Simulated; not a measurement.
# N6Tm3Cr6, r2SCAN +U: a self-consistent calculation at fixed positions

Program: an electronic-structure code (development build), plane waves with its own PAW datasets. The cell is a slab in vacuum. It was generated, and needn't be a real material.

## Input

Lengths are in Å, energies in eV and positions fractional. Keys for the starting density, mixing and convergence are left out.

```yaml
crystal:
  lattice:
    - [13.482352, 0.0, 0.0]
    - [-0.094807, 3.354407, 0.0]
    - [0.0, 0.0, 20.71211306]
  atoms:
    - { symbol: "N", position: [0.665609, 0.071467, 0.41038787] }
    - { symbol: "N", position: [0.240864, 0.579804, 0.47862947] }
    - { symbol: "N", position: [0.805424, 0.099094, 0.55137483] }
    - { symbol: "N", position: [0.168625, 0.073375, 0.41419251] }
    - { symbol: "N", position: [0.73656, 0.592291, 0.47811476] }
    - { symbol: "N", position: [0.299344, 0.111, 0.54983643] }
    - { symbol: Tm, position: [0.914518, 0.095775, 0.41234756] }
    - { symbol: Tm, position: [0.487276, 0.600182, 0.47904666] }
    - { symbol: Tm, position: [0.050684, 0.111124, 0.54612933] }
    - { symbol: Cr, position: [0.096189, 0.591417, 0.43707521] }
    - { symbol: Cr, position: [0.668844, 0.086638, 0.50645689] }
    - { symbol: Cr, position: [0.228967, 0.610724, 0.57333548] }
    - { symbol: Cr, position: [0.308636, 0.095413, 0.45396001] }
    - { symbol: Cr, position: [0.862965, 0.59314, 0.52161477] }
    - { symbol: Cr, position: [0.433601, 0.105328, 0.58961213] }
kpoints:
  mp_grid: { grid: [2, 5, 1], shift: [0.0, 0.0, 0.0] }
magnetization:
  spin_polarized: false
scf:
  occupations: { method: fermi_dirac }
hamiltonian:
  pseudopotentials: { kind: paw }
  xc: r2scan
  hubbard:
    projectors: all-electron-ortho-atomic
    sites: [{ species: Tm, l: f, u_eff: 3.3 }]
efield:
  axis: 3
  dipole_correction: true
  amplitude: 0.185
basis:
  ecutwfc: 500
```

## Result

- Free energy: -61349.4308 eV per cell, -4089.9621 eV per atom (its zero depends on the PAW datasets)
- Energy extrapolated to zero smearing: -61348.8801 eV per cell
- Valence electrons: 183
- k-points at the start of the run: 6
- Spin: not polarised

Electrons near each atom are the smooth valence density's integral over a sphere (radii in Å: N 1.02, Tm 1.40, Cr 1.40). The spheres may overlap, only waves up to 11 Å⁻¹ are summed, and the values aren't ionic charges.

| Atom | Electrons |
|---|---|
| N 1 | 4.37 |
| N 2 | 4.87 |
| N 3 | 4.77 |
| N 4 | 4.71 |
| N 5 | 4.74 |
| N 6 | 4.91 |
| Tm 7 | 20.89 |
| Tm 8 | 20.86 |
| Tm 9 | 20.93 |
| Cr 10 | 13.59 |
| Cr 11 | 13.70 |
| Cr 12 | 13.61 |
| Cr 13 | 13.81 |
| Cr 14 | 13.91 |
| Cr 15 | 13.02 |

Eigenvalues of the Hubbard occupation matrices (for one spin):

- Tm 7 4f: 0.38 0.99 0.99 1.00 1.00 1.00 1.00
- Tm 8 4f: 0.29 0.99 1.00 1.00 1.00 1.00 1.00
- Tm 9 4f: 0.33 0.99 0.99 0.99 0.99 1.00 1.00

Long-wave Fourier components of the smooth valence density, as its integral over the cell times exp(-iG·r), in electrons:

| h k l | d, Å | Re | Im |
|---|---|---|---|
| 0 0 1 | 20.712 | -169 | -5.20 |
| 1 0 0 | 13.477 | 16.0 | -14.8 |
| 1 0 1 | 11.296 | -5.24 | 4.21 |
| 1 0 -1 | 11.296 | -21.5 | 21.3 |
| 0 0 2 | 10.356 | 132 | 8.29 |
| 1 0 2 | 8.212 | -6.36 | 4.90 |
| 1 0 -2 | 8.212 | 18.9 | -19.4 |
| 0 0 3 | 6.904 | -82.9 | -8.08 |
| 2 0 0 | 6.739 | 8.80 | 9.80 |
| 2 0 1 | 6.408 | -7.42 | -10.1 |
| 2 0 -1 | 6.408 | -7.87 | -5.70 |
| 1 0 3 | 6.145 | 14.9 | -8.63 |
| 1 0 -3 | 6.145 | -7.92 | 7.48 |
| 2 0 2 | 5.648 | 3.95 | 6.90 |

This state isn't known to be the ground state.
